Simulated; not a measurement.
# EuAs, a composed functional: a self-consistent calculation at fixed positions

Program: an electronic-structure code (development build), plane waves with its own PAW datasets. The cell is a known structure type with other elements put in, at an estimated volume. It was generated, and needn't be a real material.

## Input

Lengths are in Å, energies in eV and positions fractional. Keys for the starting density, mixing and convergence are left out.

```yaml
crystal:
  lattice:
    - [0.0, 3.110713, 3.110713]
    - [3.110713, 0.0, 3.110713]
    - [3.110713, 3.110713, 0.0]
  atoms:
    - { symbol: Eu, position: [0.5, 0.5, 0.5] }
    - { symbol: As, position: [0.0, 0.0, 0.0] }
kpoints:
  mp_grid: { grid: [5, 5, 5], shift: [0.0, 0.0, 0.0] }
magnetization:
  spin_polarized: false
scf:
  occupations: { method: cold, width: 0.0429 }
  lower_state_search: "off"
hamiltonian:
  pseudopotentials: { kind: paw }
  xc: { exchange: b88, correlation: pbe }
basis:
  ecutwfc: 420
```

## Result

- Free energy: -13657.2097 eV per cell, -6828.6049 eV per atom (its zero depends on the PAW datasets)
- Energy extrapolated to zero smearing: -13657.1987 eV per cell
- Valence electrons: 32
- k-points at the start of the run: 10
- Spin: not polarised

Electrons near each atom are the smooth valence density's integral over a sphere (radii in Å: Eu 1.40, As 1.40). The spheres may overlap, only waves up to 11 Å⁻¹ are summed, and the values aren't ionic charges.

| Atom | Electrons |
|---|---|
| Eu 1 | 14.64 |
| As 2 | 14.04 |

Long-wave Fourier components of the smooth valence density, as the integral over the cell of the density times exp(-iG·r), in electrons:

| h k l | d, Å | Re | Im |
|---|---|---|---|
| 0 0 1 | 3.592 | 0.22 | 0.00 |
| 0 1 0 | 3.592 | 0.22 | 0.00 |
| 1 0 0 | 3.592 | 0.22 | 0.00 |
| 1 1 1 | 3.592 | 0.22 | 0.00 |
| 0 1 1 | 3.111 | 20.2 | 0.00 |
| 1 0 1 | 3.111 | 20.2 | 0.00 |
| 1 1 0 | 3.111 | 20.2 | 0.00 |
| 0 1 -1 | 2.200 | 14.6 | 0.00 |
| 1 0 -1 | 2.200 | 14.6 | 0.00 |
| 1 1 2 | 2.200 | 14.6 | 0.00 |
| 1 2 1 | 2.200 | 14.6 | 0.00 |
| 1 -1 0 | 2.200 | 14.6 | 0.00 |
| 2 1 1 | 2.200 | 14.6 | 0.00 |
| 1 1 -1 | 1.876 | 1.28 | 0.00 |

A later search on this cell and these settings reached a state 148 meV per atom lower, so the state above isn't the ground state. Spin polarisation was switched off, and a magnetic state may lie much lower.
